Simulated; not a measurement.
# Na2As4In2K4, PBE: a self-consistent calculation at fixed positions

Program: an electronic-structure code (development build), plane waves with its own PAW datasets. The cell is strained, with displaced atoms. It was generated, and needn't be a real material.

## Input

Lengths are in Å, energies in eV and positions fractional. Keys for the starting density, mixing and convergence are left out.

```yaml
crystal:
  lattice:
    - [-0.006113, -0.000256, 6.669923]
    - [6.633786, 0.01448, -0.006102]
    - [3.336296, 7.549366, -3.338301]
  atoms:
    - { symbol: Na, position: [0.260167, 0.027353, 0.000167] }
    - { symbol: Na, position: [0.719942, 0.007379, 0.952314] }
    - { symbol: As, position: [0.583963, 0.656276, 0.162542] }
    - { symbol: As, position: [0.385322, 0.381109, 0.814955] }
    - { symbol: As, position: [0.888451, 0.807582, 0.812596] }
    - { symbol: As, position: [0.084916, 0.195033, 0.188124] }
    - { symbol: In, position: [0.805209, 0.490263, 0.025786] }
    - { symbol: In, position: [0.241019, 0.46243, 0.016079] }
    - { symbol: K, position: [0.836521, 0.429003, 0.637715] }
    - { symbol: K, position: [0.185956, 0.590905, 0.370272] }
    - { symbol: K, position: [0.651322, 0.092471, 0.365238] }
    - { symbol: K, position: [0.323724, 0.946825, 0.668191] }
kpoints:
  mp_grid: { grid: [3, 3, 3], shift: [0.5, 0.0, 0.0] }
magnetization:
  spin_polarized: false
scf:
  occupations: { method: fermi_dirac, width: 0.08 }
  lower_state_search: "off"
hamiltonian:
  pseudopotentials: { kind: paw }
  xc: pbe
basis:
  ecutwfc: 420
```

## Result

- Free energy: -39747.5738 eV per cell, -3312.2978 eV per atom (its zero depends on the PAW datasets)
- Energy extrapolated to zero smearing: -39747.5737 eV per cell
- Valence electrons: 140
- k-points at the start of the run: 14
- Spin: not polarised

Electrons near each atom are the smooth valence density's integral over a sphere (radii in Å: Na 1.40, As 1.40, In 1.40, K 1.40). The spheres may overlap, only waves up to 11 Å⁻¹ are summed, and the values aren't ionic charges.

| Atom | Electrons |
|---|---|
| Na 1 | 8.46 |
| Na 2 | 8.45 |
| As 3 | 14.07 |
| As 4 | 14.12 |
| As 5 | 14.18 |
| As 6 | 14.41 |
| In 7 | 11.76 |
| In 8 | 11.70 |
| K 9 | 7.85 |
| K 10 | 7.84 |
| K 11 | 7.84 |
| K 12 | 7.84 |

Long-wave Fourier components of the smooth valence density, as the integral over the cell of the density times exp(-iG·r), in electrons:

| h k l | d, Å | Re | Im |
|---|---|---|---|
| 0 0 1 | 7.542 | 43.6 | 1.61 |
| 1 0 -1 | 6.100 | 2.19 | -0.10 |
| 1 0 0 | 6.100 | 1.52 | -2.14 |
| 0 1 1 | 6.082 | -14.6 | 1.77 |
| 0 1 0 | 6.063 | -13.6 | -3.78 |
| 1 -1 -1 | 4.708 | 2.90 | 0.86 |
| 1 1 0 | 4.699 | -13.9 | -0.42 |
| 0 1 2 | 4.016 | -5.68 | 5.58 |
| 1 0 -2 | 4.015 | 0.83 | 3.12 |
| 1 0 1 | 4.015 | -1.30 | -1.06 |
| 1 -1 -2 | 3.999 | -22.0 | 0.24 |
| 0 1 -1 | 3.999 | -1.53 | -4.83 |
| 1 1 1 | 3.994 | -35.0 | -5.50 |
| 1 -1 0 | 3.988 | 18.8 | 5.14 |

This state isn't known to be the ground state.
